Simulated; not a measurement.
# Co2Ga2, a composed functional: a self-consistent calculation at fixed positions

Program: an electronic-structure code (development build), plane waves with its own PAW datasets. The cell is a known structure type with other elements put in, then strained and with its atoms displaced. It was generated, and needn't be a real material.

## Input

Lengths are in Å, energies in eV and positions fractional. Keys for the starting density, mixing and convergence are left out.

```yaml
crystal:
  lattice:
    - [0.003163, 2.973398, 2.965157]
    - [2.976346, -0.000395, 2.968714]
    - [2.975819, 2.976429, 0.000133]
  atoms:
    - { symbol: Co, position: [0.262899, 0.24198, 0.23979] }
    - { symbol: Co, position: [0.75039, 0.75272, 0.747987] }
    - { symbol: Ga, position: [0.486627, 0.486506, 0.515911] }
    - { symbol: Ga, position: [0.004842, 0.004434, 0.98716] }
kpoints:
  mp_grid: { grid: [5, 5, 5], shift: [0.5, 0.0, 0.0] }
magnetization:
  spin_polarized: false
scf:
  occupations: { method: fermi_dirac }
  lower_state_search: "off"
hamiltonian:
  pseudopotentials: { kind: paw }
  xc: { exchange: b88, correlation: pbe }
basis:
  ecutwfc: 420
```

## Result

- Free energy: -17853.8972 eV per cell, -4463.4743 eV per atom (its zero depends on the PAW datasets)
- Energy extrapolated to zero smearing: -17853.8507 eV per cell
- Valence electrons: 60
- k-points at the start of the run: 63
- Spin: not polarised

Electrons near each atom are the smooth valence density's integral over a sphere (radii in Å: Co 1.39, Ga 1.40). The spheres may overlap, only waves up to 11 Å⁻¹ are summed, and the values aren't ionic charges.

| Atom | Electrons |
|---|---|
| Co 1 | 16.85 |
| Co 2 | 16.86 |
| Ga 3 | 12.39 |
| Ga 4 | 12.40 |

Long-wave Fourier components of the smooth valence density, as its integral over the cell times exp(-iG·r), in electrons:

| h k l | d, Å | Re | Im |
|---|---|---|---|
| 0 1 0 | 3.434 | 0.95 | -1.08 |
| 1 1 1 | 3.433 | -0.53 | -0.46 |
| 0 0 1 | 3.433 | 0.72 | 1.78 |
| 1 0 0 | 3.428 | -1.04 | -1.07 |
| 1 0 1 | 2.975 | -7.11 | 0.40 |
| 0 1 1 | 2.974 | -7.03 | -1.05 |
| 1 1 0 | 2.967 | -7.22 | 1.64 |
| 1 1 2 | 2.104 | 34.2 | 1.55 |
| 1 -1 0 | 2.103 | 34.2 | -1.18 |
| 0 1 -1 | 2.102 | 34.1 | 0.11 |
| 1 2 1 | 2.102 | 34.2 | 1.66 |
| 2 1 1 | 2.100 | 34.2 | 0.47 |
| 1 0 -1 | 2.099 | 34.0 | -1.07 |
| 1 0 2 | 1.794 | -0.22 | 1.55 |

This state isn't known to be the ground state.
